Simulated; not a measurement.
# Ni2Se2, PBE +U: a self-consistent calculation at fixed positions

Program: an electronic-structure code (development build), plane waves with its own PAW datasets. The cell is a known structure type with other elements put in, then strained and with its atoms displaced. It was generated, and needn't be a real material.

## Input

Lengths are in Å, energies in eV and positions fractional. Keys for the starting density, mixing and convergence are left out.

```yaml
crystal:
  lattice:
    - [1.861729, 3.008231, 0.046222]
    - [-1.762956, 2.951204, 0.01407]
    - [0.05267, 0.057024, 5.67603]
  atoms:
    - { symbol: Ni, position: [0.944175, 0.048189, 0.986125], spin: 2.0 }
    - { symbol: Ni, position: [0.978812, 0.001683, 0.516457], spin: 2.0 }
    - { symbol: Se, position: [0.363058, 0.339793, 0.258408] }
    - { symbol: Se, position: [0.665001, 0.69379, 0.773874] }
kpoints:
  mp_grid: { grid: [6, 6, 3], shift: [0.0, 0.0, 0.5] }
magnetization:
  spin_polarized: true
scf:
  occupations: { method: fermi_dirac, width: 0.0584 }
hamiltonian:
  pseudopotentials: { kind: paw }
  xc: pbe
  hubbard:
    projectors: all-electron-ortho-atomic
    sites: [{ species: Ni, l: d, u_eff: 1.06 }]
    double_counting: amf
basis:
  ecutwfc: 420
```

## Result

- Free energy: -22618.1198 eV per cell, -5654.5299 eV per atom (its zero depends on the PAW datasets)
- Energy extrapolated to zero smearing: -22618.1003 eV per cell
- Valence electrons: 68
- k-points at the start of the run: 56
- Spin: collinear
- Total spin moment of the cell: about 0.0 μB

Electrons near each atom are the smooth valence density's integral over a sphere (radii in Å: Ni 1.38, Se 1.40). The spheres may overlap, only waves up to 11 Å⁻¹ are summed, and the values aren't ionic charges. The spin moments are the program's own, from other spheres that don't overlap.

| Atom | Electrons | Spin moment, μB |
|---|---|---|
| Ni 1 | 17.89 | -0.31 |
| Ni 2 | 17.69 | 0.36 |
| Se 3 | 15.14 | 0.00 |
| Se 4 | 15.32 | 0.00 |

Long-wave Fourier components of the smooth valence density, as its integral over the cell times exp(-iG·r), in electrons:

| h k l | d, Å | Re | Im |
|---|---|---|---|
| 0 0 1 | 5.675 | 1.39 | 2.98 |
| 1 0 0 | 3.140 | 13.8 | 7.80 |
| 0 1 0 | 3.052 | 17.1 | -3.21 |
| 1 1 0 | 2.978 | 17.0 | 4.29 |
| 0 0 2 | 2.837 | 5.60 | 3.80 |
| 1 0 1 | 2.778 | -18.2 | 8.46 |
| 1 0 -1 | 2.718 | 15.8 | 0.54 |
| 0 1 -1 | 2.693 | 16.7 | -6.20 |
| 0 1 1 | 2.683 | -18.2 | 2.49 |
| 1 1 1 | 2.659 | 16.3 | -3.49 |
| 1 1 -1 | 2.616 | -17.4 | -1.70 |
| 1 0 2 | 2.133 | 28.4 | 2.41 |
| 0 1 -2 | 2.083 | 28.7 | -2.06 |
| 1 0 -2 | 2.079 | 31.4 | 6.77 |

This state isn't known to be the ground state.
